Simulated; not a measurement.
# Na8O6Fe2, a composed functional: a self-consistent calculation at fixed positions

Program: an electronic-structure code (development build), plane waves with its own PAW datasets. The cell matches entry 1527544 of the Crystallography Open Database, at 1.020 times its volume per atom.

## Input

Lengths are in Å, energies in eV and positions fractional. Keys for the starting density, mixing and convergence are left out.

```yaml
crystal:
  lattice:
    - [5.51993231, 2.929334, 0.0]
    - [5.51993231, -2.929334, 0.0]
    - [3.36722414, 0.0, -7.56291628]
  atoms:
    - { symbol: Na, position: [0.868, 0.5464, 0.369] }
    - { symbol: Na, position: [0.5464, 0.868, 0.869] }
    - { symbol: O, position: [0.6358, 0.6578, 0.157] }
    - { symbol: O, position: [0.6578, 0.6358, 0.657] }
    - { symbol: Na, position: [0.2747, 0.9507, 0.555] }
    - { symbol: Na, position: [0.9507, 0.2747, 0.055] }
    - { symbol: Na, position: [0.0941, 0.5183, 0.649] }
    - { symbol: Na, position: [0.5183, 0.0941, 0.149] }
    - { symbol: O, position: [0.2209, 0.4109, 0.891] }
    - { symbol: O, position: [0.4109, 0.2209, 0.391] }
    - { symbol: Na, position: [0.7266, 0.0446, 0.468] }
    - { symbol: Na, position: [0.0446, 0.7266, 0.968] }
    - { symbol: O, position: [0.8831, 0.9951, 0.704] }
    - { symbol: O, position: [0.9951, 0.8831, 0.204] }
    - { symbol: Fe, position: [0.6249, 0.3321, 0.7559] }
    - { symbol: Fe, position: [0.3321, 0.6249, 0.2559] }
kpoints:
  mp_grid: { grid: [4, 4, 3], shift: [0.0, 0.0, 0.5] }
magnetization:
  spin_polarized: false
scf:
  occupations: { method: fermi_dirac, width: 0.0879 }
  lower_state_search: "off"
hamiltonian:
  pseudopotentials: { kind: paw }
  xc: { exchange: r2scan, correlation: pbesol }
basis:
  ecutwfc: 500
```

## Result

- Free energy: -24322.8221 eV per cell, -1520.1764 eV per atom (its zero depends on the PAW datasets)
- Energy extrapolated to zero smearing: -24322.8101 eV per cell
- Valence electrons: 140
- k-points at the start of the run: 17
- Spin: not polarised

Electrons near each atom are the smooth valence density's integral over a sphere (radii in Å: Na 1.40, O 0.95, Fe 1.40). The spheres may overlap, only waves up to 11 Å⁻¹ are summed, and the values aren't ionic charges.

| Atom | Electrons |
|---|---|
| Na 1 | 8.34 |
| Na 2 | 8.34 |
| O 3 | 5.66 |
| O 4 | 5.66 |
| Na 5 | 8.52 |
| Na 6 | 8.52 |
| Na 7 | 8.41 |
| Na 8 | 8.41 |
| O 9 | 5.65 |
| O 10 | 5.65 |
| Na 11 | 8.84 |
| Na 12 | 8.84 |
| O 13 | 5.65 |
| O 14 | 5.65 |
| Fe 15 | 15.78 |
| Fe 16 | 15.78 |

Long-wave Fourier components of the smooth valence density, as its integral over the cell times exp(-iG·r), in electrons:

| h k l | d, Å | Re | Im |
|---|---|---|---|
| 0 1 0 | 5.066 | -8.43 | 6.88 |
| 1 0 0 | 5.066 | -8.43 | 6.88 |
| 1 1 0 | 5.043 | 3.35 | 15.2 |
| 0 1 1 | 4.673 | 7.63 | 1.00 |
| 1 0 1 | 4.673 | -7.63 | -1.00 |
| 1 1 2 | 3.875 | -35.3 | -16.8 |
| 0 1 -1 | 3.860 | -14.6 | 2.58 |
| 1 0 -1 | 3.860 | 14.6 | -2.58 |
| 0 0 2 | 3.781 | -16.6 | -6.17 |
| 0 1 2 | 3.379 | 20.4 | -9.96 |
| 1 0 2 | 3.379 | 20.4 | -9.96 |
| 1 2 1 | 3.114 | 12.6 | 7.95 |
| 2 1 1 | 3.114 | -12.6 | -7.95 |
| 1 -1 0 | 2.929 | -15.6 | 0.00 |

This state isn't known to be the ground state.
